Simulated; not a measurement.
# Se4HgIn2, a composed functional: a self-consistent calculation at fixed positions

Program: an electronic-structure code (development build), plane waves with its own PAW datasets. The cell is strained, with displaced atoms. It was generated, and needn't be a real material.

## Input

Lengths are in Å, energies in eV and positions fractional. Keys for the starting density, mixing and convergence are left out.

```yaml
crystal:
  lattice:
    - [-0.0957, 5.642496, 0.062059]
    - [5.741737, -0.0957, -0.033493]
    - [2.857302, 2.709874, -5.993941]
  atoms:
    - { symbol: Se, position: [0.379228, 0.402323, 0.717724] }
    - { symbol: Se, position: [0.613225, 0.079476, 0.262686] }
    - { symbol: Se, position: [0.912766, 0.879017, 0.711088] }
    - { symbol: Se, position: [0.128918, 0.648267, 0.266045] }
    - { symbol: Hg, position: [0.011058, 0.001187, 0.001385] }
    - { symbol: In, position: [0.725931, 0.242292, 0.514522] }
    - { symbol: In, position: [0.505689, 0.500124, 0.008649] }
kpoints:
  mp_grid: { grid: [4, 4, 3], shift: [0.5, 0.0, 0.0] }
magnetization:
  spin_polarized: false
scf:
  occupations: { method: fermi_dirac }
  lower_state_search: "off"
hamiltonian:
  pseudopotentials: { kind: paw }
  xc: { exchange: rpbe, correlation: lda }
basis:
  ecutwfc: 420
```

## Result

- Free energy: -47302.7970 eV per cell, -6757.5424 eV per atom (its zero depends on the PAW datasets)
- Energy extrapolated to zero smearing: -47302.7969 eV per cell
- Valence electrons: 110
- k-points at the start of the run: 24
- Spin: not polarised

Electrons near each atom are the smooth valence density's integral over a sphere (radii in Å: Se 1.40, Hg 1.40, In 1.40). The spheres may overlap, only waves up to 11 Å⁻¹ are summed, and the values aren't ionic charges.

| Atom | Electrons |
|---|---|
| Se 1 | 15.18 |
| Se 2 | 15.13 |
| Se 3 | 15.11 |
| Se 4 | 15.12 |
| Hg 5 | 18.77 |
| In 6 | 11.61 |
| In 7 | 11.43 |

Long-wave Fourier components of the smooth valence density, as the integral over the cell of the density times exp(-iG·r), in electrons:

| h k l | d, Å | Re | Im |
|---|---|---|---|
| 0 0 1 | 6.007 | 8.53 | -0.34 |
| 0 1 1 | 5.201 | 9.55 | 4.11 |
| 0 1 0 | 5.157 | 9.49 | -4.41 |
| 1 0 0 | 5.147 | 5.61 | 6.14 |
| 1 0 1 | 5.064 | 7.32 | -7.61 |
| 1 -1 0 | 4.091 | 15.1 | -1.93 |
| 1 1 1 | 3.957 | 13.9 | -2.84 |
| 1 -1 -1 | 3.419 | 25.5 | -44.8 |
| 1 -1 1 | 3.345 | 28.8 | 44.0 |
| 1 1 0 | 3.316 | 32.9 | 45.3 |
| 0 1 2 | 3.301 | 2.46 | -11.9 |
| 1 0 -1 | 3.298 | 5.38 | -10.5 |
| 1 1 2 | 3.293 | 32.7 | -47.1 |
| 0 1 -1 | 3.267 | 1.50 | 10.8 |

This state isn't known to be the ground state.
